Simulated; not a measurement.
# Mo12As4, r2SCAN: a self-consistent calculation at fixed positions

Program: an electronic-structure code (development build), plane waves with its own PAW datasets. The cell is a known structure type with other elements put in, at an estimated volume. It was generated, and needn't be a real material.

## Input

Lengths are in Å, energies in eV and positions fractional. Keys for the starting density, mixing and convergence are left out.

```yaml
crystal:
  lattice:
    - [0.0, 0.0, 4.910224]
    - [4.983145, -4.983145, 2.455112]
    - [4.983145, 4.983145, -2.455112]
  atoms:
    - { symbol: Mo, position: [0.35878, 0.0, 0.18512] }
    - { symbol: Mo, position: [0.64122, 0.18512, 0.0] }
    - { symbol: Mo, position: [0.17366, 0.0, 0.81488] }
    - { symbol: Mo, position: [0.82634, 0.81488, 0.0] }
    - { symbol: Mo, position: [0.56511, 0.0, 0.59748] }
    - { symbol: Mo, position: [0.43489, 0.59748, 0.0] }
    - { symbol: Mo, position: [0.96763, 0.0, 0.40252] }
    - { symbol: Mo, position: [0.03237, 0.40252, 0.0] }
    - { symbol: Mo, position: [0.5, 0.355, 0.355] }
    - { symbol: Mo, position: [0.145, 0.355, 0.645] }
    - { symbol: Mo, position: [0.5, 0.645, 0.645] }
    - { symbol: Mo, position: [0.855, 0.645, 0.355] }
    - { symbol: As, position: [0.0, 0.29134, 0.29134] }
    - { symbol: As, position: [0.70866, 0.29134, 0.70866] }
    - { symbol: As, position: [0.0, 0.70866, 0.70866] }
    - { symbol: As, position: [0.29134, 0.70866, 0.29134] }
kpoints:
  mp_grid: { grid: [4, 3, 3], shift: [0.0, 0.5, 0.5] }
magnetization:
  spin_polarized: false
scf:
  occupations: { method: fermi_dirac }
  lower_state_search: "off"
hamiltonian:
  pseudopotentials: { kind: paw }
  xc: r2scan
basis:
  ecutwfc: 500
```

## Result

- Free energy: -79069.8435 eV per cell, -4941.8652 eV per atom (its zero depends on the PAW datasets)
- Energy extrapolated to zero smearing: -79069.6485 eV per cell
- Valence electrons: 228
- k-points at the start of the run: 14
- Spin: not polarised

Electrons near each atom are the smooth valence density's integral over a sphere (radii in Å: Mo 1.40, As 1.40). The spheres may overlap, only waves up to 11 Å⁻¹ are summed, and the values aren't ionic charges.

| Atom | Electrons |
|---|---|
| Mo 1 | 12.76 |
| Mo 2 | 12.76 |
| Mo 3 | 12.76 |
| Mo 4 | 12.76 |
| Mo 5 | 12.82 |
| Mo 6 | 12.82 |
| Mo 7 | 12.82 |
| Mo 8 | 12.82 |
| Mo 9 | 12.88 |
| Mo 10 | 12.88 |
| Mo 11 | 12.88 |
| Mo 12 | 12.88 |
| As 13 | 14.96 |
| As 14 | 14.96 |
| As 15 | 14.96 |
| As 16 | 14.96 |

Long-wave Fourier components of the smooth valence density, as its integral over the cell times exp(-iG·r), in electrons:

| h k l | d, Å | Re | Im |
|---|---|---|---|
| 0 0 1 | 7.047 | -5.32 | 0.00 |
| 0 1 0 | 7.047 | -5.32 | 0.00 |
| 0 1 1 | 4.983 | 1.31 | 0.00 |
| 0 1 -1 | 4.983 | 1.31 | 0.00 |
| 1 0 0 | 4.405 | 7.69 | 0.00 |
| 1 0 -1 | 4.405 | 7.69 | 0.00 |
| 1 1 0 | 4.405 | 7.69 | 0.00 |
| 1 1 -1 | 4.405 | 7.69 | 0.00 |
| 0 0 2 | 3.524 | -17.6 | 0.00 |
| 0 2 0 | 3.524 | -17.6 | 0.00 |
| 1 0 1 | 3.300 | -11.3 | -1.53 |
| 1 -1 0 | 3.300 | -11.3 | 1.53 |
| 1 -1 -1 | 3.300 | -11.3 | 1.53 |
| 1 0 -2 | 3.300 | -11.3 | -1.53 |

This state isn't known to be the ground state.
